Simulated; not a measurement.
# KH, PBE: a self-consistent calculation at fixed positions

Program: an electronic-structure code (development build), plane waves with its own PAW datasets. The cell is strained, with displaced atoms. It was generated, and needn't be a real material.

## Input

Lengths are in Å, energies in eV and positions fractional. Keys for the starting density, mixing and convergence are left out.

```yaml
crystal:
  lattice:
    - [-0.011436, 2.960988, 2.836258]
    - [2.841484, 0.026891, 2.79793]
    - [2.832818, 2.913994, 0.035558]
  atoms:
    - { symbol: K, position: [0.020599, 0.902302, 0.044561] }
    - { symbol: H, position: [0.480953, 0.502734, 0.599511] }
kpoints:
  mp_grid: { grid: [5, 6, 6], shift: [0.0, 0.5, 0.0] }
magnetization:
  spin_polarized: false
scf:
  occupations: { method: fermi_dirac, width: 0.0193 }
  lower_state_search: "off"
hamiltonian:
  pseudopotentials: { kind: paw }
  xc: pbe
basis:
  ecutwfc: 420
```

## Result

- Free energy: -1553.9567 eV per cell, -776.9784 eV per atom (its zero depends on the PAW datasets)
- Energy extrapolated to zero smearing: -1553.9567 eV per cell
- Valence electrons: 10
- k-points at the start of the run: 90
- Spin: not polarised

Electrons near each atom are the smooth valence density's integral over a sphere (radii in Å: K 1.40, H 0.66). The spheres may overlap, only waves up to 11 Å⁻¹ are summed, and the values aren't ionic charges.

| Atom | Electrons |
|---|---|
| K 1 | 7.84 |
| H 2 | 0.61 |

Long-wave Fourier components of the smooth valence density, as its integral over the cell times exp(-iG·r), in electrons:

| h k l | d, Å | Re | Im |
|---|---|---|---|
| 1 0 0 | 3.332 | 4.54 | -0.81 |
| 1 1 1 | 3.315 | 4.58 | 1.57 |
| 0 1 0 | 3.273 | 3.54 | 3.14 |
| 0 0 1 | 3.261 | 4.48 | -0.97 |
| 1 0 1 | 2.923 | 5.27 | -2.38 |
| 0 1 1 | 2.843 | 5.22 | 1.09 |
| 1 1 0 | 2.799 | 4.99 | 2.29 |
| 2 1 1 | 2.048 | 3.50 | 0.05 |
| 1 -1 0 | 2.045 | 2.72 | -2.01 |
| 1 1 2 | 2.031 | 3.21 | -0.65 |
| 0 1 -1 | 1.996 | 2.20 | 2.54 |
| 1 0 -1 | 1.995 | 3.22 | 0.74 |
| 1 2 1 | 1.994 | 2.38 | 1.90 |
| 2 0 1 | 1.768 | 1.63 | -1.03 |

This state isn't known to be the ground state.
